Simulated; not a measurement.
# K2Zn2Hf2Te6, r2SCAN: a self-consistent calculation at fixed positions

Program: an electronic-structure code (development build), plane waves with its own PAW datasets. The cell is a known structure type with other elements put in, at an estimated volume. It was generated, and needn't be a real material.

## Input

Lengths are in Å, energies in eV and positions fractional. Keys for the starting density, mixing and convergence are left out.

```yaml
crystal:
  lattice:
    - [4.000112, 0.0, 0.0]
    - [2.000056, -7.539086, 0.0]
    - [0.0, 0.0, -10.509845]
  atoms:
    - { symbol: K, position: [0.7447, 0.5106, 0.75] }
    - { symbol: K, position: [0.2553, 0.4894, 0.25] }
    - { symbol: Zn, position: [0.4613, 0.0774, 0.75] }
    - { symbol: Zn, position: [0.5387, 0.9226, 0.25] }
    - { symbol: Hf, position: [0.0, 0.0, 0.0] }
    - { symbol: Hf, position: [0.0, 0.0, 0.5] }
    - { symbol: Te, position: [0.063, 0.874, 0.75] }
    - { symbol: Te, position: [0.937, 0.126, 0.25] }
    - { symbol: Te, position: [0.378, 0.244, 0.9515] }
    - { symbol: Te, position: [0.622, 0.756, 0.4515] }
    - { symbol: Te, position: [0.622, 0.756, 0.0485] }
    - { symbol: Te, position: [0.378, 0.244, 0.5485] }
kpoints:
  mp_grid: { grid: [5, 3, 2], shift: [0.0, 0.5, 0.5] }
magnetization:
  spin_polarized: false
scf:
  occupations: { method: gaussian, width: 0.1055 }
  lower_state_search: "off"
hamiltonian:
  pseudopotentials: { kind: paw }
  xc: r2scan
basis:
  ecutwfc: 500
```

## Result

- Free energy: -83179.2452 eV per cell, -6931.6038 eV per atom (its zero depends on the PAW datasets)
- Energy extrapolated to zero smearing: -83179.2299 eV per cell
- Valence electrons: 190
- k-points at the start of the run: 8
- Spin: not polarised

Electrons near each atom are the smooth valence density's integral over a sphere (radii in Å: K 1.40, Zn 1.40, Hf 1.40, Te 1.40). The spheres may overlap, only waves up to 11 Å⁻¹ are summed, and the values aren't ionic charges.

| Atom | Electrons |
|---|---|
| K 1 | 7.84 |
| K 2 | 7.84 |
| Zn 3 | 11.67 |
| Zn 4 | 11.67 |
| Hf 5 | 24.12 |
| Hf 6 | 24.12 |
| Te 7 | 14.44 |
| Te 8 | 14.44 |
| Te 9 | 14.39 |
| Te 10 | 14.39 |
| Te 11 | 14.39 |
| Te 12 | 14.39 |

Long-wave Fourier components of the smooth valence density, as its integral over the cell times exp(-iG·r), in electrons:

| h k l | d, Å | Re | Im |
|---|---|---|---|
| 0 1 0 | 7.539 | 74.6 | 0.00 |
| 0 1 1 | 6.126 | 6.10 | 0.00 |
| 0 1 -1 | 6.126 | -6.10 | 0.00 |
| 0 0 2 | 5.255 | 26.7 | 0.00 |
| 0 1 2 | 4.311 | 21.7 | 0.00 |
| 0 1 -2 | 4.311 | 21.7 | 0.00 |
| 1 0 0 | 3.866 | 9.46 | 0.00 |
| 1 1 0 | 3.866 | 9.46 | 0.00 |
| 0 2 0 | 3.769 | 16.7 | 0.00 |
| 1 0 1 | 3.629 | 10.4 | 0.00 |
| 1 0 -1 | 3.629 | -10.4 | 0.00 |
| 1 1 1 | 3.629 | -10.4 | 0.00 |
| 1 1 -1 | 3.629 | 10.4 | 0.00 |
| 0 2 1 | 3.548 | -3.87 | 0.00 |

This state isn't known to be the ground state.
